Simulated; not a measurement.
# Lu2Zn4, a composed functional: a self-consistent calculation at fixed positions

Program: an electronic-structure code (development build), plane waves with its own PAW datasets. The cell is a known structure type with other elements put in, at an estimated volume. It was generated, and needn't be a real material.

## Input

Lengths are in Å, energies in eV and positions fractional. Keys for the starting density, mixing and convergence are left out.

```yaml
crystal:
  lattice:
    - [0.0, 3.831588, 3.831588]
    - [3.831588, 0.0, 3.831588]
    - [3.831588, 3.831588, 0.0]
  atoms:
    - { symbol: Lu, position: [0.0, 0.0, 0.0] }
    - { symbol: Lu, position: [0.25, 0.25, 0.25] }
    - { symbol: Zn, position: [0.625, 0.625, 0.625] }
    - { symbol: Zn, position: [0.125, 0.625, 0.625] }
    - { symbol: Zn, position: [0.625, 0.625, 0.125] }
    - { symbol: Zn, position: [0.625, 0.125, 0.625] }
kpoints:
  mp_grid: { grid: [4, 4, 4], shift: [0.0, 0.0, 0.0] }
magnetization:
  spin_polarized: false
scf:
  occupations: { method: fermi_dirac }
  lower_state_search: "off"
hamiltonian:
  pseudopotentials: { kind: paw }
  xc: { exchange: r2scan, correlation: pbe }
basis:
  ecutwfc: 500
```

## Result

- Free energy: -42785.0565 eV per cell, -7130.8428 eV per atom (its zero depends on the PAW datasets)
- Energy extrapolated to zero smearing: -42784.9936 eV per cell
- Valence electrons: 98
- k-points at the start of the run: 8
- Spin: not polarised

Electrons near each atom are the smooth valence density's integral over a sphere (radii in Å: Lu 1.40, Zn 1.40). The spheres may overlap, only waves up to 11 Å⁻¹ are summed, and the values aren't ionic charges.

| Atom | Electrons |
|---|---|
| Lu 1 | 22.81 |
| Lu 2 | 22.81 |
| Zn 3 | 11.42 |
| Zn 4 | 11.42 |
| Zn 5 | 11.42 |
| Zn 6 | 11.42 |

Long-wave Fourier components of the smooth valence density, as its integral over the cell times exp(-iG·r), in electrons:

| h k l | d, Å | Re | Im |
|---|---|---|---|
| 0 0 1 | 4.424 | 6.29 | -6.29 |
| 0 1 0 | 4.424 | 6.29 | -6.29 |
| 1 0 0 | 4.424 | 6.29 | -6.29 |
| 1 1 1 | 4.424 | 6.29 | 6.29 |
| 0 1 -1 | 2.709 | 32.0 | 0.00 |
| 1 0 -1 | 2.709 | 32.0 | 0.00 |
| 1 1 2 | 2.709 | 32.0 | 0.00 |
| 1 2 1 | 2.709 | 32.0 | 0.00 |
| 1 -1 0 | 2.709 | 32.0 | 0.00 |
| 2 1 1 | 2.709 | 32.0 | 0.00 |
| 0 1 2 | 2.311 | 24.5 | 24.5 |
| 0 2 1 | 2.311 | 24.5 | 24.5 |
| 1 0 2 | 2.311 | 24.5 | 24.5 |
| 1 1 -1 | 2.311 | 24.5 | -24.5 |

This state isn't known to be the ground state.
